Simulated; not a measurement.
# Ba3In2O6, r2SCAN: a self-consistent calculation at fixed positions

Program: an electronic-structure code (development build), plane waves with its own PAW datasets. The cell is a slab in vacuum. It was generated, and needn't be a real material.

## Input

Lengths are in Å, energies in eV and positions fractional. Keys for the starting density, mixing and convergence are left out.

```yaml
crystal:
  lattice:
    - [11.601034, 0.0, 0.0]
    - [1.504668, 5.753908, 0.0]
    - [0.0, 0.0, 18.57876654]
  atoms:
    - { symbol: Ba, position: [0.005298, 0.873632, 0.53831439] }
    - { symbol: In, position: [0.798044, 0.49095, 0.53439077] }
    - { symbol: In, position: [0.206558, 0.269347, 0.53556538] }
    - { symbol: O, position: [0.607948, 0.569638, 0.53997554] }
    - { symbol: O, position: [0.40392, 0.187417, 0.53522167] }
    - { symbol: Ba, position: [0.633976, 0.069239, 0.54075166] }
    - { symbol: Ba, position: [0.373583, 0.683456, 0.54248847] }
    - { symbol: O, position: [0.822247, 0.202095, 0.4627226] }
    - { symbol: O, position: [0.824701, 0.698978, 0.46163408] }
    - { symbol: O, position: [0.170945, 0.052253, 0.45751154] }
    - { symbol: O, position: [0.171822, 0.541512, 0.46025403] }
kpoints:
  mp_grid: { grid: [2, 3, 1], shift: [0.5, 0.5, 0.0] }
magnetization:
  spin_polarized: false
scf:
  occupations: { method: methfessel_paxton, width: 0.1698 }
  lower_state_search: "off"
hamiltonian:
  pseudopotentials: { kind: paw }
  xc: r2scan
efield:
  axis: 3
  dipole_correction: true
basis:
  ecutwfc: 500
```

## Result

- Free energy: -32524.6984 eV per cell, -2956.7908 eV per atom (its zero depends on the PAW datasets)
- Energy extrapolated to zero smearing: -32524.6802 eV per cell
- Valence electrons: 92
- k-points at the start of the run: 3
- Spin: not polarised

Electrons near each atom are the smooth valence density's integral over a sphere (radii in Å: Ba 1.40, In 1.40, O 0.95). The spheres may overlap, only waves up to 11 Å⁻¹ are summed, and the values aren't ionic charges.

| Atom | Electrons |
|---|---|
| Ba 1 | 7.30 |
| In 2 | 11.78 |
| In 3 | 11.59 |
| O 4 | 5.56 |
| O 5 | 5.54 |
| Ba 6 | 7.32 |
| Ba 7 | 7.30 |
| O 8 | 5.43 |
| O 9 | 5.52 |
| O 10 | 5.44 |
| O 11 | 5.43 |

Long-wave Fourier components of the smooth valence density, as its integral over the cell times exp(-iG·r), in electrons:

| h k l | d, Å | Re | Im |
|---|---|---|---|
| 0 0 1 | 18.579 | -87.7 | 9.28 |
| 1 0 0 | 11.224 | 5.22 | 0.41 |
| 1 0 1 | 9.607 | -5.23 | -5.11 |
| 1 0 -1 | 9.607 | -4.88 | 4.15 |
| 0 0 2 | 9.289 | 76.0 | -16.6 |
| 1 0 2 | 7.156 | 4.94 | 9.34 |
| 1 0 -2 | 7.156 | 4.26 | -8.05 |
| 0 0 3 | 6.193 | -59.2 | 20.8 |
| 0 1 0 | 5.754 | -7.12 | -6.47 |
| 1 1 0 | 5.744 | -6.61 | -5.36 |
| 2 0 0 | 5.612 | -21.9 | -0.62 |
| 0 1 1 | 5.496 | 7.93 | 4.80 |
| 0 1 -1 | 5.496 | 5.93 | 7.88 |
| 1 1 1 | 5.488 | 7.53 | 4.22 |

This state isn't known to be the ground state.
